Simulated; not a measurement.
# I3PrGe, a composed functional: a self-consistent calculation at fixed positions

Program: an electronic-structure code (development build), plane waves with its own PAW datasets. The cell is a known structure type with other elements put in, at an estimated volume. It was generated, and needn't be a real material.

## Input

Lengths are in Å, energies in eV and positions fractional. Keys for the starting density, mixing and convergence are left out.

```yaml
crystal:
  lattice:
    - [4.099722, 2.366971, 3.469426]
    - [-4.099722, 2.366971, 3.469426]
    - [0.0, -4.733952, 3.469426]
  atoms:
    - { symbol: I, position: [0.50693, 0.99874, 0.50693] }
    - { symbol: I, position: [0.50693, 0.50693, 0.99874] }
    - { symbol: I, position: [0.99874, 0.50693, 0.50693] }
    - { symbol: Pr, position: [0.01, 0.01, 0.01] }
    - { symbol: Ge, position: [0.53943, 0.53943, 0.53943] }
kpoints:
  mp_grid: { grid: [3, 3, 3], shift: [0.0, 0.0, 0.0] }
magnetization:
  spin_polarized: false
scf:
  occupations: { method: fermi_dirac }
  lower_state_search: standard
hamiltonian:
  pseudopotentials: { kind: paw }
  xc: { exchange: r2scan, correlation: pbe }
basis:
  ecutwfc: 500
```

## Result

- Free energy: -33832.0355 eV per cell, -6766.4071 eV per atom (its zero depends on the PAW datasets)
- Energy extrapolated to zero smearing: -33831.7378 eV per cell
- Valence electrons: 78
- k-points at the start of the run: 6
- Spin: not polarised

Electrons near each atom are the smooth valence density's integral over a sphere (radii in Å: I 1.40, Pr 1.40, Ge 1.40). The spheres may overlap, only waves up to 11 Å⁻¹ are summed, and the values aren't ionic charges.

| Atom | Electrons |
|---|---|
| I 1 | 15.10 |
| I 2 | 15.10 |
| I 3 | 15.10 |
| Pr 4 | 10.39 |
| Ge 5 | 12.72 |

Long-wave Fourier components of the smooth valence density, as its integral over the cell times exp(-iG·r), in electrons:

| h k l | d, Å | Re | Im |
|---|---|---|---|
| 0 0 1 | 5.866 | -16.7 | 3.78 |
| 0 1 0 | 5.866 | -16.7 | 3.78 |
| 1 0 0 | 5.866 | -16.7 | 3.78 |
| 0 1 1 | 4.197 | 4.99 | -6.50 |
| 1 0 1 | 4.197 | 4.99 | -6.50 |
| 1 1 0 | 4.197 | 4.99 | -6.50 |
| 1 0 -1 | 4.100 | 6.38 | 0.00 |
| 1 -1 0 | 4.100 | 6.38 | 0.00 |
| 0 1 -1 | 4.100 | 6.38 | 0.00 |
| 1 1 1 | 3.469 | 32.9 | 3.00 |
| 1 -1 1 | 3.360 | 29.8 | 1.20 |
| 1 -1 -1 | 3.360 | 29.8 | -1.20 |
| 1 1 -1 | 3.360 | 29.8 | 1.20 |
| 0 0 2 | 2.933 | 43.6 | -6.72 |

This state isn't known to be the ground state.
